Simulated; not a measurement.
# Ag2Si4O10, PBE: a self-consistent calculation at fixed positions

Program: an electronic-structure code (development build), plane waves with its own PAW datasets. The cell is a known structure type with other elements put in, then strained and with its atoms displaced. It was generated, and needn't be a real material.

## Input

Lengths are in Å, energies in eV and positions fractional. Keys for the starting density, mixing and convergence are left out.

```yaml
crystal:
  lattice:
    - [3.208675, 4.322452, 0.042295]
    - [3.269297, -4.369488, 0.105435]
    - [2.648672, 0.026113, -6.121221]
  atoms:
    - { symbol: Ag, position: [0.325433, 0.683017, 0.742179] }
    - { symbol: Ag, position: [0.6768, 0.318522, 0.251343] }
    - { symbol: Si, position: [0.005306, 0.004002, 0.008172] }
    - { symbol: Si, position: [0.00187, 0.999583, 0.505937] }
    - { symbol: Si, position: [0.319794, 0.668366, 0.253029] }
    - { symbol: Si, position: [0.67962, 0.325633, 0.748041] }
    - { symbol: O, position: [0.067735, 0.938301, 0.749489] }
    - { symbol: O, position: [0.922785, 0.05398, 0.250778] }
    - { symbol: O, position: [0.360878, 0.25849, 0.903425] }
    - { symbol: O, position: [0.752257, 0.645342, 0.597523] }
    - { symbol: O, position: [0.647566, 0.754248, 0.087362] }
    - { symbol: O, position: [0.236074, 0.348622, 0.412342] }
    - { symbol: O, position: [0.294385, 0.869667, 0.398528] }
    - { symbol: O, position: [0.121821, 0.709, 0.096423] }
    - { symbol: O, position: [0.702256, 0.118007, 0.604919] }
    - { symbol: O, position: [0.885048, 0.293242, 0.903714] }
kpoints:
  mp_grid: { grid: [4, 4, 3], shift: [0.0, 0.5, 0.0] }
magnetization:
  spin_polarized: false
scf:
  occupations: { method: fermi_dirac }
  lower_state_search: "off"
hamiltonian:
  pseudopotentials: { kind: paw }
  xc: pbe
basis:
  ecutwfc: 420
```

## Result

- Free energy: -23403.4358 eV per cell, -1462.7147 eV per atom (its zero depends on the PAW datasets)
- Energy extrapolated to zero smearing: -23403.2663 eV per cell
- Valence electrons: 114
- k-points at the start of the run: 24
- Spin: not polarised

Electrons near each atom are the smooth valence density's integral over a sphere (radii in Å: Ag 1.40, Si 1.40, O 0.95). The spheres may overlap, only waves up to 11 Å⁻¹ are summed, and the values aren't ionic charges.

| Atom | Electrons |
|---|---|
| Ag 1 | 17.86 |
| Ag 2 | 17.84 |
| Si 3 | 5.42 |
| Si 4 | 5.23 |
| Si 5 | 6.32 |
| Si 6 | 6.36 |
| O 7 | 5.81 |
| O 8 | 5.84 |
| O 9 | 5.81 |
| O 10 | 5.79 |
| O 11 | 5.76 |
| O 12 | 5.81 |
| O 13 | 5.82 |
| O 14 | 5.79 |
| O 15 | 5.81 |
| O 16 | 5.77 |

Long-wave Fourier components of the smooth valence density, as its integral over the cell times exp(-iG·r), in electrons:

| h k l | d, Å | Re | Im |
|---|---|---|---|
| 0 0 1 | 6.179 | -0.77 | 0.60 |
| 0 1 0 | 4.983 | -2.50 | 0.42 |
| 1 0 0 | 4.897 | -3.47 | 0.30 |
| 0 1 1 | 4.627 | -19.9 | -0.69 |
| 1 0 1 | 4.609 | 20.6 | 0.36 |
| 1 -1 0 | 4.345 | -12.1 | 0.71 |
| 1 -1 1 | 3.579 | -10.8 | 0.05 |
| 1 -1 -1 | 3.531 | 12.2 | -1.14 |
| 0 1 -1 | 3.406 | 13.2 | -0.20 |
| 1 0 -1 | 3.357 | -13.0 | 1.35 |
| 1 1 1 | 3.217 | 1.02 | -0.02 |
| 0 0 2 | 3.090 | -22.0 | -1.26 |
| 1 0 2 | 3.089 | 21.7 | -0.24 |
| 0 1 2 | 3.079 | 21.8 | -0.15 |

This state isn't known to be the ground state.
